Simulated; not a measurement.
# F6HgCs2, PBEsol: a self-consistent calculation at fixed positions

Program: an electronic-structure code (development build), plane waves with its own PAW datasets. The cell is a known structure type with other elements put in, at an estimated volume. It was generated, and needn't be a real material.

## Input

Lengths are in Å, energies in eV and positions fractional. Keys for the starting density, mixing and convergence are left out.

```yaml
crystal:
  lattice:
    - [0.0, 4.633532, 4.633532]
    - [4.633532, 0.0, 4.633532]
    - [4.633532, 4.633532, 0.0]
  atoms:
    - { symbol: F, position: [0.808, 0.192, 0.192] }
    - { symbol: F, position: [0.192, 0.808, 0.192] }
    - { symbol: F, position: [0.192, 0.808, 0.808] }
    - { symbol: F, position: [0.808, 0.192, 0.808] }
    - { symbol: F, position: [0.192, 0.192, 0.808] }
    - { symbol: F, position: [0.808, 0.808, 0.192] }
    - { symbol: Hg, position: [0.0, 0.0, 0.0] }
    - { symbol: Cs, position: [0.25, 0.25, 0.25] }
    - { symbol: Cs, position: [0.75, 0.75, 0.75] }
kpoints:
  mp_grid: { grid: [4, 4, 4], shift: [0.0, 0.0, 0.0] }
magnetization:
  spin_polarized: false
scf:
  occupations: { method: fermi_dirac }
  lower_state_search: "off"
hamiltonian:
  pseudopotentials: { kind: paw }
  xc: pbesol
basis:
  ecutwfc: 420
```

## Result

- Free energy: -29635.2664 eV per cell, -3292.8074 eV per atom (its zero depends on the PAW datasets)
- Energy extrapolated to zero smearing: -29635.1390 eV per cell
- Valence electrons: 80
- k-points at the start of the run: 8
- Spin: not polarised

Electrons near each atom are the smooth valence density's integral over a sphere (radii in Å: F 0.96, Hg 1.40, Cs 1.40). The spheres may overlap, only waves up to 11 Å⁻¹ are summed, and the values aren't ionic charges.

| Atom | Electrons |
|---|---|
| F 1 | 6.84 |
| F 2 | 6.84 |
| F 3 | 6.84 |
| F 4 | 6.84 |
| F 5 | 6.84 |
| F 6 | 6.84 |
| Hg 7 | 21.62 |
| Cs 8 | 6.68 |
| Cs 9 | 6.68 |

Long-wave Fourier components of the smooth valence density, as its integral over the cell times exp(-iG·r), in electrons:

| h k l | d, Å | Re | Im |
|---|---|---|---|
| 0 0 1 | 5.350 | 30.6 | 0.00 |
| 0 1 0 | 5.350 | 30.6 | 0.00 |
| 1 0 0 | 5.350 | 30.6 | 0.00 |
| 1 1 1 | 5.350 | 30.6 | 0.00 |
| 0 1 1 | 4.633 | 21.0 | 0.00 |
| 1 0 1 | 4.633 | 21.0 | 0.00 |
| 1 1 0 | 4.633 | 21.0 | 0.00 |
| 0 1 -1 | 3.276 | 14.5 | 0.00 |
| 1 0 -1 | 3.276 | 14.5 | 0.00 |
| 1 1 2 | 3.276 | 14.5 | 0.00 |
| 1 -1 0 | 3.276 | 14.5 | 0.00 |
| 1 2 1 | 3.276 | 14.5 | 0.00 |
| 2 1 1 | 3.276 | 14.5 | 0.00 |
| 0 1 2 | 2.794 | 9.69 | 0.00 |

This state isn't known to be the ground state.
